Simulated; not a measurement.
# Mg2Pd4O8, a composed functional: a self-consistent calculation at fixed positions

Program: an electronic-structure code (development build), plane waves with its own PAW datasets. The cell is a known structure type with other elements put in, at an estimated volume. It was generated, and needn't be a real material.

## Input

Lengths are in Å, energies in eV and positions fractional. Keys for the starting density, mixing and convergence are left out.

```yaml
crystal:
  lattice:
    - [0.0, 4.00166845, 4.00166845]
    - [4.00166845, 0.0, 4.00166845]
    - [4.00166845, 4.00166845, 0.0]
  atoms:
    - { symbol: Mg, position: [0.0, 0.0, 0.0] }
    - { symbol: Mg, position: [0.25, 0.25, 0.25] }
    - { symbol: Pd, position: [0.625, 0.625, 0.625] }
    - { symbol: Pd, position: [0.125, 0.625, 0.625] }
    - { symbol: Pd, position: [0.625, 0.625, 0.125] }
    - { symbol: Pd, position: [0.625, 0.125, 0.625] }
    - { symbol: O, position: [0.375, 0.375, 0.375] }
    - { symbol: O, position: [0.375, 0.875, 0.875] }
    - { symbol: O, position: [0.375, 0.375, 0.875] }
    - { symbol: O, position: [0.875, 0.375, 0.875] }
    - { symbol: O, position: [0.875, 0.375, 0.375] }
    - { symbol: O, position: [0.875, 0.875, 0.875] }
    - { symbol: O, position: [0.375, 0.875, 0.375] }
    - { symbol: O, position: [0.875, 0.875, 0.375] }
kpoints:
  mp_grid: { grid: [4, 4, 4], shift: [0.0, 0.0, 0.0] }
magnetization:
  spin_polarized: false
scf:
  occupations: { method: gaussian, width: 0.1106 }
  lower_state_search: "off"
hamiltonian:
  pseudopotentials: { kind: paw }
  xc: { exchange: { rpw86: 0.56, pbe: 0.44 }, correlation: pbesol }
basis:
  ecutwfc: 420
```

## Result

- Free energy: -36449.3894 eV per cell, -2603.5278 eV per atom (its zero depends on the PAW datasets)
- Energy extrapolated to zero smearing: -36449.3580 eV per cell
- Valence electrons: 140
- k-points at the start of the run: 8
- Spin: not polarised

Electrons near each atom are the smooth valence density's integral over a sphere (radii in Å: Mg 1.40, Pd 1.40, O 0.95). The spheres may overlap, only waves up to 11 Å⁻¹ are summed, and the values aren't ionic charges.

| Atom | Electrons |
|---|---|
| Mg 1 | 12.05 |
| Mg 2 | 12.05 |
| Pd 3 | 18.18 |
| Pd 4 | 18.18 |
| Pd 5 | 18.18 |
| Pd 6 | 18.18 |
| O 7 | 5.85 |
| O 8 | 5.85 |
| O 9 | 5.85 |
| O 10 | 5.85 |
| O 11 | 5.85 |
| O 12 | 5.85 |
| O 13 | 5.85 |
| O 14 | 5.85 |

Long-wave Fourier components of the smooth valence density, as its integral over the cell times exp(-iG·r), in electrons:

| h k l | d, Å | Re | Im |
|---|---|---|---|
| 0 0 1 | 4.621 | -12.3 | 12.3 |
| 0 1 0 | 4.621 | -12.3 | 12.3 |
| 1 0 0 | 4.621 | -12.3 | 12.3 |
| 1 1 1 | 4.621 | -12.3 | -12.3 |
| 0 1 -1 | 2.830 | 14.0 | 0.00 |
| 1 0 -1 | 2.830 | 14.0 | 0.00 |
| 1 1 2 | 2.830 | 14.0 | 0.00 |
| 1 2 1 | 2.830 | 14.0 | 0.00 |
| 1 -1 0 | 2.830 | 14.0 | 0.00 |
| 2 1 1 | 2.830 | 14.0 | 0.00 |
| 0 1 2 | 2.413 | 19.9 | 19.9 |
| 0 2 1 | 2.413 | 19.9 | 19.9 |
| 1 0 2 | 2.413 | 19.9 | 19.9 |
| 1 2 2 | 2.413 | 19.9 | -19.9 |

This state isn't known to be the ground state.
